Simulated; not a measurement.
# N8Ge4Mg4, a composed functional: a self-consistent calculation at fixed positions

Program: an electronic-structure code (development build), plane waves with its own PAW datasets. The cell is a known structure type with other elements put in, at an estimated volume. It was generated, and needn't be a real material.

## Input

Lengths are in Å, energies in eV and positions fractional. Keys for the starting density, mixing and convergence are left out.

```yaml
crystal:
  lattice:
    - [5.38446, 0.0, 0.0]
    - [0.0, 6.608686, 0.0]
    - [0.0, 0.0, 5.091505]
  atoms:
    - { symbol: "N", position: [0.04855, 0.09562, 0.3472] }
    - { symbol: "N", position: [0.95145, 0.90438, 0.8472] }
    - { symbol: "N", position: [0.45145, 0.59562, 0.8472] }
    - { symbol: "N", position: [0.54855, 0.40438, 0.3472] }
    - { symbol: "N", position: [0.10859, 0.65527, 0.4102] }
    - { symbol: "N", position: [0.89141, 0.34473, 0.9102] }
    - { symbol: "N", position: [0.39141, 0.15527, 0.9102] }
    - { symbol: "N", position: [0.60859, 0.84473, 0.4102] }
    - { symbol: Ge, position: [0.0693, 0.1249, 0.0] }
    - { symbol: Ge, position: [0.9307, 0.8751, 0.5] }
    - { symbol: Ge, position: [0.4307, 0.6249, 0.5] }
    - { symbol: Ge, position: [0.5693, 0.3751, 0.0] }
    - { symbol: Mg, position: [0.08448, 0.62255, 0.9866] }
    - { symbol: Mg, position: [0.91552, 0.37745, 0.4866] }
    - { symbol: Mg, position: [0.41552, 0.12255, 0.4866] }
    - { symbol: Mg, position: [0.58448, 0.87745, 0.9866] }
kpoints:
  mp_grid: { grid: [4, 3, 4], shift: [0.5, 0.5, 0.5] }
magnetization:
  spin_polarized: false
scf:
  occupations: { method: fermi_dirac }
  lower_state_search: "off"
hamiltonian:
  pseudopotentials: { kind: paw }
  xc: { exchange: b88, correlation: lda }
basis:
  ecutwfc: 420
```

## Result

- Free energy: -28255.1984 eV per cell, -1765.9499 eV per atom (its zero depends on the PAW datasets)
- Energy extrapolated to zero smearing: -28255.1984 eV per cell
- Valence electrons: 136
- k-points at the start of the run: 8
- Spin: not polarised

Electrons near each atom are the smooth valence density's integral over a sphere (radii in Å: N 1.02, Ge 1.40, Mg 1.40). The spheres may overlap, only waves up to 11 Å⁻¹ are summed, and the values aren't ionic charges.

| Atom | Electrons |
|---|---|
| N 1 | 5.28 |
| N 2 | 5.28 |
| N 3 | 5.28 |
| N 4 | 5.28 |
| N 5 | 5.21 |
| N 6 | 5.21 |
| N 7 | 5.21 |
| N 8 | 5.21 |
| Ge 9 | 14.90 |
| Ge 10 | 14.90 |
| Ge 11 | 14.90 |
| Ge 12 | 14.90 |
| Mg 13 | 9.45 |
| Mg 14 | 9.45 |
| Mg 15 | 9.45 |
| Mg 16 | 9.45 |

Long-wave Fourier components of the smooth valence density, as its integral over the cell times exp(-iG·r), in electrons:

| h k l | d, Å | Re | Im |
|---|---|---|---|
| 1 1 0 | 4.174 | 14.6 | 0.00 |
| 1 -1 0 | 4.174 | 14.6 | 0.00 |
| 0 1 1 | 4.033 | -2.22 | -15.2 |
| 0 1 -1 | 4.033 | 2.22 | -15.2 |
| 0 2 0 | 3.304 | 0.82 | 0.00 |
| 1 1 1 | 3.228 | -1.17 | -3.55 |
| 1 1 -1 | 3.228 | 1.17 | -3.55 |
| 1 -1 1 | 3.228 | -1.17 | -3.55 |
| 1 -1 -1 | 3.228 | 1.17 | -3.55 |
| 1 2 0 | 2.816 | -41.7 | 0.00 |
| 1 -2 0 | 2.816 | 41.7 | 0.00 |
| 2 0 0 | 2.692 | 50.0 | 0.00 |
| 0 0 2 | 2.546 | 61.9 | 27.5 |
| 2 1 0 | 2.493 | 3.42 | 0.00 |

This state isn't known to be the ground state.
